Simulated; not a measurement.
# Gd2Rh4, PBE: a self-consistent calculation at fixed positions

Program: an electronic-structure code (development build), plane waves with its own PAW datasets. The cell is a known structure type with other elements put in, then strained and with its atoms displaced. It was generated, and needn't be a real material.

## Input

Lengths are in Å, energies in eV and positions fractional. Keys for the starting density, mixing and convergence are left out.

```yaml
crystal:
  lattice:
    - [0.04033, 3.873708, 3.777089]
    - [3.652284, -0.00737, 3.824789]
    - [3.61011, 3.879234, 0.034804]
  atoms:
    - { symbol: Gd, position: [0.985382, 0.002268, 0.015434] }
    - { symbol: Gd, position: [0.237369, 0.259162, 0.243519] }
    - { symbol: Rh, position: [0.650374, 0.601273, 0.607952] }
    - { symbol: Rh, position: [0.129925, 0.62415, 0.624276] }
    - { symbol: Rh, position: [0.607817, 0.635799, 0.140817] }
    - { symbol: Rh, position: [0.643178, 0.117245, 0.610246] }
kpoints:
  mp_grid: { grid: [4, 4, 4], shift: [0.0, 0.0, 0.5] }
magnetization:
  spin_polarized: false
scf:
  occupations: { method: fermi_dirac }
  lower_state_search: "off"
hamiltonian:
  pseudopotentials: { kind: paw }
  xc: pbe
basis:
  ecutwfc: 420
```

## Result

- Free energy: -44265.7392 eV per cell, -7377.6232 eV per atom (its zero depends on the PAW datasets)
- Energy extrapolated to zero smearing: -44264.9207 eV per cell
- Valence electrons: 104
- k-points at the start of the run: 32
- Spin: not polarised

Electrons near each atom are the smooth valence density's integral over a sphere (radii in Å: Gd 1.40, Rh 1.40). The spheres may overlap, only waves up to 11 Å⁻¹ are summed, and the values aren't ionic charges.

| Atom | Electrons |
|---|---|
| Gd 1 | 15.97 |
| Gd 2 | 15.99 |
| Rh 3 | 16.41 |
| Rh 4 | 16.41 |
| Rh 5 | 16.43 |
| Rh 6 | 16.39 |

Long-wave Fourier components of the smooth valence density, as its integral over the cell times exp(-iG·r), in electrons:

| h k l | d, Å | Re | Im |
|---|---|---|---|
| 0 1 0 | 4.372 | -6.62 | 4.94 |
| 1 1 1 | 4.362 | -7.89 | -4.47 |
| 0 0 1 | 4.304 | -7.93 | 1.34 |
| 1 0 0 | 4.296 | -3.03 | 7.90 |
| 1 0 1 | 3.880 | -0.63 | -1.58 |
| 1 1 0 | 3.783 | 1.48 | 0.68 |
| 0 1 1 | 3.610 | 3.47 | -1.04 |
| 0 1 -1 | 2.713 | 19.0 | 0.40 |
| 2 1 1 | 2.704 | 18.9 | 2.80 |
| 1 -1 0 | 2.644 | 18.0 | 2.95 |
| 1 1 2 | 2.643 | 18.7 | 0.43 |
| 1 2 1 | 2.641 | 18.8 | -4.68 |
| 1 0 -1 | 2.583 | 17.6 | -3.87 |
| 1 -1 1 | 2.326 | 22.3 | -18.7 |

This state isn't known to be the ground state.
